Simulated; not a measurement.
# PdAu3Yb2Si4, PBE: a self-consistent calculation at fixed positions

Program: an electronic-structure code (development build), plane waves with its own PAW datasets. The cell is a crystal's, with a point defect. It was generated, and needn't be a real material.

## Input

Lengths are in Å, energies in eV and positions fractional. Keys for the starting density, mixing and convergence are left out.

```yaml
crystal:
  lattice:
    - [-2.184913, 6.605996, 5.001933]
    - [4.376523, -0.000399, 0.003447]
    - [2.184116, 2.216241, -5.020944]
  atoms:
    - { symbol: Pd, position: [0.372909, 0.248338, 0.871234] }
    - { symbol: Au, position: [0.87797, 0.136198, 0.442959] }
    - { symbol: Au, position: [0.124281, 0.713144, 0.6499] }
    - { symbol: Au, position: [0.615707, 0.787486, 0.101873] }
    - { symbol: Yb, position: [0.957572, 0.990927, 0.002046] }
    - { symbol: Yb, position: [0.499557, 0.971428, 0.482977] }
    - { symbol: Si, position: [0.210122, 0.44063, 0.455933] }
    - { symbol: Si, position: [0.681694, 0.435006, 0.875763] }
    - { symbol: Si, position: [0.315349, 0.644474, 0.98629] }
    - { symbol: Si, position: [0.762184, 0.632603, 0.491527] }
kpoints:
  mp_grid: { grid: [3, 5, 4], shift: [0.5, 0.0, 0.5] }
magnetization:
  spin_polarized: false
scf:
  occupations: { method: fermi_dirac }
  lower_state_search: "off"
hamiltonian:
  pseudopotentials: { kind: paw }
  xc: pbe
basis:
  ecutwfc: 420
```

## Result

- Free energy: -76556.6110 eV per cell, -7655.6611 eV per atom (its zero depends on the PAW datasets)
- Energy extrapolated to zero smearing: -76556.4768 eV per cell
- Valence electrons: 139
- k-points at the start of the run: 30
- Spin: not polarised

Electrons near each atom are the smooth valence density's integral over a sphere (radii in Å: Pd 1.40, Au 1.40, Yb 1.40, Si 1.40). The spheres may overlap, only waves up to 11 Å⁻¹ are summed, and the values aren't ionic charges.

| Atom | Electrons |
|---|---|
| Pd 1 | 17.59 |
| Au 2 | 18.12 |
| Au 3 | 18.19 |
| Au 4 | 18.20 |
| Yb 5 | 21.96 |
| Yb 6 | 22.02 |
| Si 7 | 3.45 |
| Si 8 | 3.39 |
| Si 9 | 4.04 |
| Si 10 | 4.25 |

Long-wave Fourier components of the smooth valence density, as its integral over the cell times exp(-iG·r), in electrons:

| h k l | d, Å | Re | Im |
|---|---|---|---|
| 1 0 0 | 8.064 | -2.17 | 5.43 |
| 0 0 1 | 5.342 | -1.53 | 7.78 |
| 1 0 -1 | 5.018 | -21.6 | -3.61 |
| 1 0 1 | 4.045 | 27.3 | 6.69 |
| 2 0 0 | 4.032 | 30.8 | 8.82 |
| 0 1 0 | 4.014 | 40.9 | 9.07 |
| 1 -1 -1 | 4.009 | 26.7 | -0.31 |
| 1 -1 0 | 3.851 | 4.31 | 16.7 |
| 0 1 1 | 3.848 | 0.88 | -9.35 |
| 2 0 -1 | 3.648 | 0.45 | 7.49 |
| 1 1 0 | 3.382 | -0.31 | 13.3 |
| 2 -1 -1 | 3.378 | -1.69 | 7.21 |
| 2 -1 0 | 3.107 | -8.25 | 12.9 |
| 1 1 1 | 3.107 | -11.6 | 6.07 |

This state isn't known to be the ground state.
